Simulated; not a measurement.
# La2GeMgO6, LDA with spin-orbit coupling: a self-consistent calculation at fixed positions

Program: an electronic-structure code (development build), plane waves with its own PAW datasets. The cell is strained, with displaced atoms. It was generated, and needn't be a real material.

## Input

Lengths are in Å, energies in eV and positions fractional. Keys for the starting density, mixing and convergence are left out.

```yaml
crystal:
  lattice:
    - [2.722134, 1.516558, 4.663184]
    - [-2.632415, 1.499721, 4.613559]
    - [0.030278, -3.075396, 4.659544]
  atoms:
    - { symbol: La, position: [0.787577, 0.760266, 0.732072] }
    - { symbol: Ge, position: [0.516893, 0.503655, 0.503533] }
    - { symbol: Mg, position: [0.963267, 0.998502, 0.04696] }
    - { symbol: O, position: [0.672346, 0.277145, 0.808166] }
    - { symbol: O, position: [0.726373, 0.720187, 0.241806] }
    - { symbol: O, position: [0.272033, 0.745312, 0.692853] }
    - { symbol: O, position: [0.200162, 0.308939, 0.761279] }
    - { symbol: O, position: [0.737166, 0.212671, 0.339671] }
    - { symbol: O, position: [0.328417, 0.691913, 0.2664] }
    - { symbol: La, position: [0.246273, 0.262137, 0.258422] }
kpoints:
  mp_grid: { grid: [4, 4, 4], shift: [0.0, 0.0, 0.5] }
magnetization:
  noncollinear: true
  spin_orbit: true
scf:
  occupations: { method: fermi_dirac, width: 0.0288 }
hamiltonian:
  pseudopotentials: { kind: paw_fr }
  xc: lda
basis:
  ecutwfc: 420
```

## Result

- Free energy: -21622.3668 eV per cell, -2162.2367 eV per atom (its zero depends on the PAW datasets)
- Energy extrapolated to zero smearing: -21622.3668 eV per cell
- Valence electrons: 82
- k-points at the start of the run: 32
- Spin: spinor wavefunctions, with every site's spin moment under 0.01 μB

Electrons near each atom are the smooth valence density's integral over a sphere (radii in Å: La 1.40, Ge 1.40, Mg 1.40, O 0.95). The spheres may overlap, only waves up to 11 Å⁻¹ are summed, and the values aren't ionic charges.

| Atom | Electrons |
|---|---|
| La 1 | 8.32 |
| Ge 2 | 16.97 |
| Mg 3 | 9.72 |
| O 4 | 5.77 |
| O 5 | 5.91 |
| O 6 | 5.86 |
| O 7 | 5.73 |
| O 8 | 5.84 |
| O 9 | 5.85 |
| La 10 | 8.20 |

Long-wave Fourier components of the smooth valence density, as its integral over the cell times exp(-iG·r), in electrons:

| h k l | d, Å | Re | Im |
|---|---|---|---|
| 1 1 1 | 4.645 | -10.0 | 1.02 |
| 1 0 0 | 4.414 | -6.88 | 3.07 |
| 0 0 1 | 4.365 | -7.16 | -1.91 |
| 0 1 0 | 4.351 | -7.78 | 0.51 |
| 1 0 1 | 3.880 | 17.3 | 2.30 |
| 0 1 1 | 3.840 | 16.2 | -4.81 |
| 1 1 0 | 3.813 | 17.1 | 3.02 |
| 2 1 1 | 2.800 | 15.9 | -5.14 |
| 1 1 2 | 2.785 | 16.1 | 0.04 |
| 1 2 1 | 2.753 | 15.1 | -5.19 |
| 1 -1 0 | 2.677 | 15.1 | 5.00 |
| 1 0 -1 | 2.661 | 12.5 | 0.87 |
| 0 1 -1 | 2.646 | 12.5 | 0.95 |
| 2 1 2 | 2.406 | -4.14 | 0.28 |

This state isn't known to be the ground state.
